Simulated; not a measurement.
# RbSe, PBE: a self-consistent calculation at fixed positions

Program: an electronic-structure code (development build), plane waves with its own PAW datasets. The cell is a known structure type with other elements put in, at an estimated volume. It was generated, and needn't be a real material.

## Input

Lengths are in Å, energies in eV and positions fractional. Keys for the starting density, mixing and convergence are left out.

```yaml
crystal:
  lattice:
    - [0.0, 3.405736, 3.405736]
    - [3.405736, 0.0, 3.405736]
    - [3.405736, 3.405736, 0.0]
  atoms:
    - { symbol: Rb, position: [0.0, 0.0, 0.0] }
    - { symbol: Se, position: [0.5, 0.5, 0.5] }
kpoints:
  mp_grid: { grid: [5, 5, 5], shift: [0.0, 0.0, 0.0] }
magnetization:
  spin_polarized: false
scf:
  occupations: { method: gaussian, width: 0.0146 }
  lower_state_search: "off"
hamiltonian:
  pseudopotentials: { kind: paw }
  xc: pbe
basis:
  ecutwfc: 420
```

## Result

- Free energy: -8737.1977 eV per cell, -4368.5989 eV per atom (its zero depends on the PAW datasets)
- Energy extrapolated to zero smearing: -8737.1970 eV per cell
- Valence electrons: 25
- k-points at the start of the run: 10
- Spin: not polarised

Electrons near each atom are the smooth valence density's integral over a sphere (radii in Å: Rb 1.40, Se 1.40). The spheres may overlap, only waves up to 11 Å⁻¹ are summed, and the values aren't ionic charges.

| Atom | Electrons |
|---|---|
| Rb 1 | 7.46 |
| Se 2 | 14.80 |

Long-wave Fourier components of the smooth valence density, as the integral over the cell of the density times exp(-iG·r), in electrons:

| h k l | d, Å | Re | Im |
|---|---|---|---|
| 0 0 1 | 3.933 | -7.12 | 0.00 |
| 0 1 0 | 3.933 | -7.12 | 0.00 |
| 1 0 0 | 3.933 | -7.12 | 0.00 |
| 1 1 1 | 3.933 | -7.12 | 0.00 |
| 0 1 1 | 3.406 | 16.6 | 0.00 |
| 1 0 1 | 3.406 | 16.6 | 0.00 |
| 1 1 0 | 3.406 | 16.6 | 0.00 |
| 0 1 -1 | 2.408 | 12.1 | 0.00 |
| 1 0 -1 | 2.408 | 12.1 | 0.00 |
| 1 2 1 | 2.408 | 12.1 | 0.00 |
| 1 -1 0 | 2.408 | 12.1 | 0.00 |
| 2 1 1 | 2.408 | 12.1 | 0.00 |
| 1 1 2 | 2.408 | 12.1 | 0.00 |
| 0 1 2 | 2.054 | -5.94 | 0.00 |

This state isn't known to be the ground state.
